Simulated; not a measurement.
# Li2Br6, a composed functional: a self-consistent calculation at fixed positions

Program: an electronic-structure code (development build), plane waves with its own PAW datasets. The cell is a known structure type with other elements put in, then strained and with its atoms displaced. It was generated, and needn't be a real material.

## Input

Lengths are in Å, energies in eV and positions fractional. Keys for the starting density, mixing and convergence are left out.

```yaml
crystal:
  lattice:
    - [3.812193, 6.434304, -0.11633]
    - [-3.836976, 6.448612, -0.076075]
    - [-0.02251, -0.062116, 4.31264]
  atoms:
    - { symbol: Li, position: [0.670354, 0.656061, 0.259511] }
    - { symbol: Li, position: [0.34231, 0.340849, 0.747796] }
    - { symbol: Br, position: [0.307567, 0.086512, 0.287449] }
    - { symbol: Br, position: [0.926212, 0.406789, 0.724482] }
    - { symbol: Br, position: [0.62765, 0.315246, 0.244097] }
    - { symbol: Br, position: [0.709408, 0.906212, 0.751145] }
    - { symbol: Br, position: [0.089511, 0.609563, 0.250827] }
    - { symbol: Br, position: [0.385439, 0.68348, 0.742768] }
kpoints:
  mp_grid: { grid: [2, 2, 3], shift: [0, 0, 0] }
magnetization:
  spin_polarized: false
scf:
  occupations: { method: fermi_dirac }
hamiltonian:
  pseudopotentials: { kind: paw }
  xc: { exchange: pbe, correlation: pbe, exx: { coeff: 0.212 } }
basis:
  ecutwfc: 420
```

## Result

The hybrid ran on the mesh above. Its free energy and density were then corrected to a 3×3×4 mesh, by adding the change that a PBE run showed between the two meshes.

- Free energy: -17118.5989 eV per cell, -2139.8249 eV per atom (its zero depends on the PAW datasets)
- Valence electrons: 48
- k-points at the start of the run: 8
- Spin: not polarised

Electrons near each atom are the smooth valence density's integral over a sphere (radii in Å: Li 1.40, Br 1.40). The spheres may overlap, only waves up to 11 Å⁻¹ are summed, and the values aren't ionic charges.

| Atom | Electrons |
|---|---|
| Li 1 | 2.42 |
| Li 2 | 2.41 |
| Br 3 | 5.87 |
| Br 4 | 5.87 |
| Br 5 | 5.90 |
| Br 6 | 5.86 |
| Br 7 | 5.85 |
| Br 8 | 5.89 |

Long-wave Fourier components of the smooth valence density, as its integral over the cell times exp(-iG·r), in electrons:

| h k l | d, Å | Re | Im |
|---|---|---|---|
| 0 1 0 | 6.588 | -6.86 | 0.63 |
| 1 0 0 | 6.565 | -4.41 | 0.14 |
| 1 1 0 | 6.439 | -4.97 | 0.40 |
| 0 0 1 | 4.311 | -1.97 | 0.06 |
| 1 -1 0 | 3.824 | -4.52 | -0.28 |
| 1 2 0 | 3.750 | -5.62 | 0.23 |
| 2 1 0 | 3.737 | -5.58 | 0.46 |
| 1 0 -1 | 3.644 | 2.04 | 0.55 |
| 1 1 -1 | 3.632 | -0.40 | 1.86 |
| 0 1 -1 | 3.617 | 3.13 | 0.60 |
| 0 1 1 | 3.598 | -3.25 | 0.21 |
| 1 0 1 | 3.564 | -2.25 | 0.82 |
| 1 1 1 | 3.535 | 2.40 | 0.63 |
| 0 2 0 | 3.294 | -1.12 | -0.10 |

This state isn't known to be the ground state.
